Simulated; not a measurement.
# SrSb2O6, BLYP: a self-consistent calculation at fixed positions

Program: an electronic-structure code (development build), plane waves with its own PAW datasets. The cell is a known structure type with other elements put in, at an estimated volume. It was generated, and needn't be a real material.

## Input

Lengths are in Å, energies in eV and positions fractional. Keys for the starting density, mixing and convergence are left out.

```yaml
crystal:
  lattice:
    - [2.642396, 4.576761, 0.0]
    - [-2.642396, 4.576761, 0.0]
    - [0.0, 0.0, 5.739772]
  atoms:
    - { symbol: Sr, position: [0.0, 0.0, 0.0] }
    - { symbol: Sb, position: [0.33333, 0.33334, 0.5] }
    - { symbol: Sb, position: [0.66667, 0.66666, 0.5] }
    - { symbol: O, position: [0.3875, 0.6125, 0.3159] }
    - { symbol: O, position: [0.0, 0.3875, 0.3159] }
    - { symbol: O, position: [0.6125, 0.0, 0.3159] }
    - { symbol: O, position: [0.0, 0.6125, 0.6841] }
    - { symbol: O, position: [0.6125, 0.3875, 0.6841] }
    - { symbol: O, position: [0.3875, 0.0, 0.6841] }
kpoints:
  mp_grid: { grid: [4, 4, 3], shift: [0.0, 0.0, 0.0] }
magnetization:
  spin_polarized: false
scf:
  occupations: { method: fermi_dirac }
  lower_state_search: "off"
hamiltonian:
  pseudopotentials: { kind: paw }
  xc: blyp
basis:
  ecutwfc: 420
```

## Result

- Free energy: -19975.8991 eV per cell, -2219.5443 eV per atom (its zero depends on the PAW datasets)
- Energy extrapolated to zero smearing: -19975.8991 eV per cell
- Valence electrons: 76
- k-points at the start of the run: 9
- Spin: not polarised

Electrons near each atom are the smooth valence density's integral over a sphere (radii in Å: Sr 1.40, Sb 1.40, O 0.95). The spheres may overlap, only waves up to 11 Å⁻¹ are summed, and the values aren't ionic charges.

| Atom | Electrons |
|---|---|
| Sr 1 | 7.89 |
| Sb 2 | 14.29 |
| Sb 3 | 14.29 |
| O 4 | 5.82 |
| O 5 | 5.82 |
| O 6 | 5.82 |
| O 7 | 5.82 |
| O 8 | 5.82 |
| O 9 | 5.82 |

Long-wave Fourier components of the smooth valence density, as its integral over the cell times exp(-iG·r), in electrons:

| h k l | d, Å | Re | Im |
|---|---|---|---|
| 0 0 1 | 5.740 | -30.7 | 0.00 |
| 0 1 0 | 4.577 | -10.2 | 0.00 |
| 1 0 0 | 4.577 | -10.2 | 0.00 |
| 1 1 0 | 4.577 | -10.2 | 0.00 |
| 0 1 1 | 3.578 | 17.4 | 0.00 |
| 0 1 -1 | 3.578 | 17.4 | 0.00 |
| 1 0 1 | 3.578 | 17.4 | 0.00 |
| 1 0 -1 | 3.578 | 17.4 | 0.00 |
| 1 1 1 | 3.578 | 17.4 | 0.00 |
| 1 1 -1 | 3.578 | 17.4 | 0.00 |
| 0 0 2 | 2.870 | 3.32 | 0.00 |
| 1 2 0 | 2.642 | 8.29 | 0.00 |
| 1 -1 0 | 2.642 | 8.29 | 0.00 |
| 2 1 0 | 2.642 | 8.29 | 0.00 |

This state isn't known to be the ground state.
